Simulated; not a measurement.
# Cr4S8Li4, LDA +U: a self-consistent calculation at fixed positions

Program: an electronic-structure code (development build), plane waves with its own PAW datasets. The cell is a slab in vacuum. It was generated, and needn't be a real material.

## Input

Lengths are in Å, energies in eV and positions fractional. Keys for the starting density, mixing and convergence are left out.

```yaml
crystal:
  lattice:
    - [6.056496, 0.0, 0.0]
    - [0.065638, -3.488638, 0.0]
    - [0.0, 0.0, 25.066906]
  atoms:
    - { symbol: Cr, position: [0.98796, 0.302693, 0.066983], spin: 3.0 }
    - { symbol: Cr, position: [0.985427, 0.763565, 0.185934], spin: 3.0 }
    - { symbol: Cr, position: [0.041836, 0.320467, 0.304969], spin: 3.0 }
    - { symbol: Cr, position: [0.002974, 0.757528, 0.422686], spin: 3.0 }
    - { symbol: S, position: [0.226954, 0.713222, 0.104614] }
    - { symbol: S, position: [0.236052, 0.238463, 0.224954] }
    - { symbol: S, position: [0.215452, 0.717763, 0.352984] }
    - { symbol: S, position: [0.22355, 0.246133, 0.469039] }
    - { symbol: S, position: [0.793043, 0.708864, 0.021693] }
    - { symbol: S, position: [0.779009, 0.263437, 0.139414] }
    - { symbol: S, position: [0.785974, 0.731961, 0.261689] }
    - { symbol: S, position: [0.785083, 0.1938, 0.382247] }
    - { symbol: Li, position: [0.517959, 0.222541, 0.064823] }
    - { symbol: Li, position: [0.472987, 0.766945, 0.183632] }
    - { symbol: Li, position: [0.508995, 0.213952, 0.300011] }
    - { symbol: Li, position: [0.540109, 0.730083, 0.426389] }
kpoints:
  mp_grid: { grid: [3, 5, 1], shift: [0.5, 0.5, 0.0] }
magnetization:
  spin_polarized: true
scf:
  occupations: { method: fermi_dirac, width: 0.0572 }
hamiltonian:
  pseudopotentials: { kind: paw }
  xc: lda
  hubbard:
    projectors: all-electron-ortho-atomic
    sites: [{ species: Cr, l: d, u_eff: 3.09 }]
basis:
  ecutwfc: 420
```

## Result

- Free energy: -21057.9476 eV per cell, -1316.1217 eV per atom (its zero depends on the PAW datasets)
- Energy extrapolated to zero smearing: -21057.9456 eV per cell
- Valence electrons: 116
- k-points at the start of the run: 8
- Spin: collinear
- Total spin moment of the cell: about 12.0 μB

Electrons near each atom are the smooth valence density's integral over a sphere (radii in Å: Cr 1.40, S 1.32, Li 1.40). The spheres may overlap, only waves up to 11 Å⁻¹ are summed, and the values aren't ionic charges. The spin moments are the program's own, from other spheres that don't overlap.

| Atom | Electrons | Spin moment, μB |
|---|---|---|
| Cr 1 | 13.60 | 2.67 |
| Cr 2 | 13.39 | 2.83 |
| Cr 3 | 13.53 | 2.70 |
| Cr 4 | 13.49 | 2.79 |
| S 5 | 5.42 | -0.08 |
| S 6 | 5.43 | -0.09 |
| S 7 | 5.57 | -0.14 |
| S 8 | 5.18 | -0.23 |
| S 9 | 5.33 | -0.14 |
| S 10 | 5.46 | -0.15 |
| S 11 | 5.44 | -0.08 |
| S 12 | 5.44 | -0.09 |
| Li 13 | 2.68 | 0.00 |
| Li 14 | 2.80 | 0.00 |
| Li 15 | 2.70 | 0.00 |
| Li 16 | 2.61 | 0.01 |

Long-wave Fourier components of the smooth valence density, as the integral over the cell of the density times exp(-iG·r), in electrons:

| h k l | d, Å | Re | Im |
|---|---|---|---|
| 0 0 1 | 25.067 | 2.58 | -76.7 |
| 0 0 2 | 12.534 | -4.64 | -0.57 |
| 0 0 3 | 8.356 | 2.21 | -25.8 |
| 0 0 4 | 6.267 | -6.03 | -0.56 |
| 1 0 0 | 6.055 | 46.7 | -1.05 |
| 1 0 1 | 5.886 | -0.82 | -21.9 |
| 1 0 -1 | 5.886 | 2.72 | 40.3 |
| 1 0 2 | 5.452 | 2.14 | 2.92 |
| 1 0 -2 | 5.452 | -5.35 | 1.98 |
| 0 0 5 | 5.013 | 3.00 | -15.8 |
| 1 0 3 | 4.903 | 3.63 | -7.77 |
| 1 0 -3 | 4.903 | 0.43 | 16.7 |
| 1 0 4 | 4.355 | -4.00 | -1.02 |
| 1 0 -4 | 4.355 | -3.44 | 0.15 |

This state isn't known to be the ground state.
